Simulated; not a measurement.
# Hg2N3O6, PBE: a self-consistent calculation at fixed positions

Program: an electronic-structure code (development build), plane waves with its own PAW datasets. The cell is a known structure type with other elements put in, then strained and with its atoms displaced. It was generated, and needn't be a real material.

## Input

Lengths are in Å, energies in eV and positions fractional. Keys for the starting density, mixing and convergence are left out.

```yaml
crystal:
  lattice:
    - [5.283684, 0.067319, -0.042737]
    - [0.067319, 5.420583, -0.121355]
    - [-0.042737, -0.121355, 5.439612]
  atoms:
    - { symbol: Hg, position: [0.013689, 0.014911, 0.019425] }
    - { symbol: Hg, position: [0.512203, 0.511841, 0.49811] }
    - { symbol: "N", position: [0.012966, 0.492025, 0.50062] }
    - { symbol: "N", position: [0.499073, 0.001422, 0.48995] }
    - { symbol: "N", position: [0.508412, 0.507945, 0.991967] }
    - { symbol: O, position: [0.989874, 0.257329, 0.507377] }
    - { symbol: O, position: [0.019192, 0.761965, 0.504431] }
    - { symbol: O, position: [0.488633, 0.999546, 0.216526] }
    - { symbol: O, position: [0.5081, 0.997007, 0.763975] }
    - { symbol: O, position: [0.22483, 0.493811, 0.995618] }
    - { symbol: O, position: [0.741152, 0.497716, 0.005083] }
kpoints:
  mp_grid: { grid: [4, 4, 4], shift: [0.0, 0.0, 0.0] }
magnetization:
  spin_polarized: false
scf:
  occupations: { method: fermi_dirac }
  lower_state_search: "off"
hamiltonian:
  pseudopotentials: { kind: paw }
  xc: pbe
basis:
  ecutwfc: 420
```

## Result

- Free energy: -32156.9734 eV per cell, -2923.3612 eV per atom (its zero depends on the PAW datasets)
- Energy extrapolated to zero smearing: -32156.7806 eV per cell
- Valence electrons: 91
- k-points at the start of the run: 36
- Spin: not polarised

Electrons near each atom are the smooth valence density's integral over a sphere (radii in Å: Hg 1.40, N 1.02, O 0.95). The spheres may overlap, only waves up to 11 Å⁻¹ are summed, and the values aren't ionic charges.

| Atom | Electrons |
|---|---|
| Hg 1 | 18.37 |
| Hg 2 | 18.49 |
| N 3 | 5.26 |
| N 4 | 4.75 |
| N 5 | 5.37 |
| O 6 | 5.72 |
| O 7 | 5.44 |
| O 8 | 5.43 |
| O 9 | 5.42 |
| O 10 | 5.40 |
| O 11 | 5.83 |

Long-wave Fourier components of the smooth valence density, as its integral over the cell times exp(-iG·r), in electrons:

| h k l | d, Å | Re | Im |
|---|---|---|---|
| 0 0 1 | 5.435 | -2.77 | -1.82 |
| 0 1 0 | 5.415 | -3.90 | -0.48 |
| 1 0 0 | 5.282 | -3.79 | -0.76 |
| 0 1 -1 | 3.924 | 17.7 | -0.41 |
| 1 1 0 | 3.829 | 16.1 | -5.33 |
| 1 0 -1 | 3.817 | 15.6 | -0.36 |
| 1 0 1 | 3.760 | 14.5 | -2.94 |
| 0 1 1 | 3.754 | 16.9 | -4.20 |
| 1 -1 0 | 3.736 | 14.7 | 0.55 |
| 1 1 -1 | 3.194 | 7.61 | 0.53 |
| 1 -1 1 | 3.107 | 7.44 | -1.63 |
| 1 1 1 | 3.069 | 5.54 | -2.26 |
| 1 -1 -1 | 3.050 | 9.18 | 1.25 |
| 0 0 2 | 2.717 | 39.1 | -3.39 |

This state isn't known to be the ground state.
